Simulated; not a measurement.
# Sn2Cs2Br6, r2SCAN: a self-consistent calculation at fixed positions

Program: an electronic-structure code (development build), plane waves with its own PAW datasets. The cell is a known structure type with other elements put in, then strained and with its atoms displaced. It was generated, and needn't be a real material.

## Input

Lengths are in Å, energies in eV and positions fractional. Keys for the starting density, mixing and convergence are left out.

```yaml
crystal:
  lattice:
    - [3.924686, 6.884792, 0.041485]
    - [-3.711065, 6.761457, 0.020063]
    - [0.017884, 0.029667, 6.505629]
  atoms:
    - { symbol: Sn, position: [0.982527, 0.004261, 0.992598] }
    - { symbol: Sn, position: [0.991019, 0.020313, 0.497741] }
    - { symbol: Cs, position: [0.335246, 0.328862, 0.766943] }
    - { symbol: Cs, position: [0.681314, 0.678699, 0.261507] }
    - { symbol: Br, position: [0.15799, 0.175771, 0.258892] }
    - { symbol: Br, position: [0.821348, 0.338444, 0.763724] }
    - { symbol: Br, position: [0.703877, 0.146214, 0.246258] }
    - { symbol: Br, position: [0.829474, 0.839701, 0.761176] }
    - { symbol: Br, position: [0.16611, 0.686289, 0.239235] }
    - { symbol: Br, position: [0.317303, 0.840822, 0.77335] }
kpoints:
  mp_grid: { grid: [3, 3, 3], shift: [0.0, 0.5, 0.5] }
magnetization:
  spin_polarized: false
scf:
  occupations: { method: fermi_dirac }
  lower_state_search: "off"
hamiltonian:
  pseudopotentials: { kind: paw }
  xc: r2scan
basis:
  ecutwfc: 500
```

## Result

- Free energy: -40216.5375 eV per cell, -4021.6538 eV per atom (its zero depends on the PAW datasets)
- Energy extrapolated to zero smearing: -40216.5375 eV per cell
- Valence electrons: 88
- k-points at the start of the run: 14
- Spin: not polarised

Electrons near each atom are the smooth valence density's integral over a sphere (radii in Å: Sn 1.40, Cs 1.40, Br 1.40). The spheres may overlap, only waves up to 11 Å⁻¹ are summed, and the values aren't ionic charges.

| Atom | Electrons |
|---|---|
| Sn 1 | 12.42 |
| Sn 2 | 12.28 |
| Cs 3 | 6.67 |
| Cs 4 | 6.67 |
| Br 5 | 6.15 |
| Br 6 | 6.20 |
| Br 7 | 6.30 |
| Br 8 | 6.17 |
| Br 9 | 6.19 |
| Br 10 | 6.18 |

Long-wave Fourier components of the smooth valence density, as the integral over the cell of the density times exp(-iG·r), in electrons:

| h k l | d, Å | Re | Im |
|---|---|---|---|
| 1 1 0 | 6.820 | 24.0 | 0.28 |
| 1 0 0 | 6.753 | 25.4 | 2.99 |
| 0 1 0 | 6.572 | 25.0 | -1.21 |
| 0 0 1 | 6.505 | 2.22 | 0.38 |
| 1 1 1 | 4.729 | -0.42 | 2.99 |
| 1 0 1 | 4.707 | 1.40 | -1.67 |
| 1 1 -1 | 4.686 | 2.06 | 1.73 |
| 1 0 -1 | 4.664 | -1.64 | 1.26 |
| 0 1 -1 | 4.624 | -1.55 | 1.63 |
| 0 1 1 | 4.623 | 1.86 | 0.78 |
| 2 1 0 | 3.962 | 20.2 | 1.08 |
| 1 2 0 | 3.853 | 19.8 | -0.69 |
| 1 -1 0 | 3.816 | 20.0 | 3.44 |
| 2 2 0 | 3.410 | 6.59 | 0.96 |

This state isn't known to be the ground state.
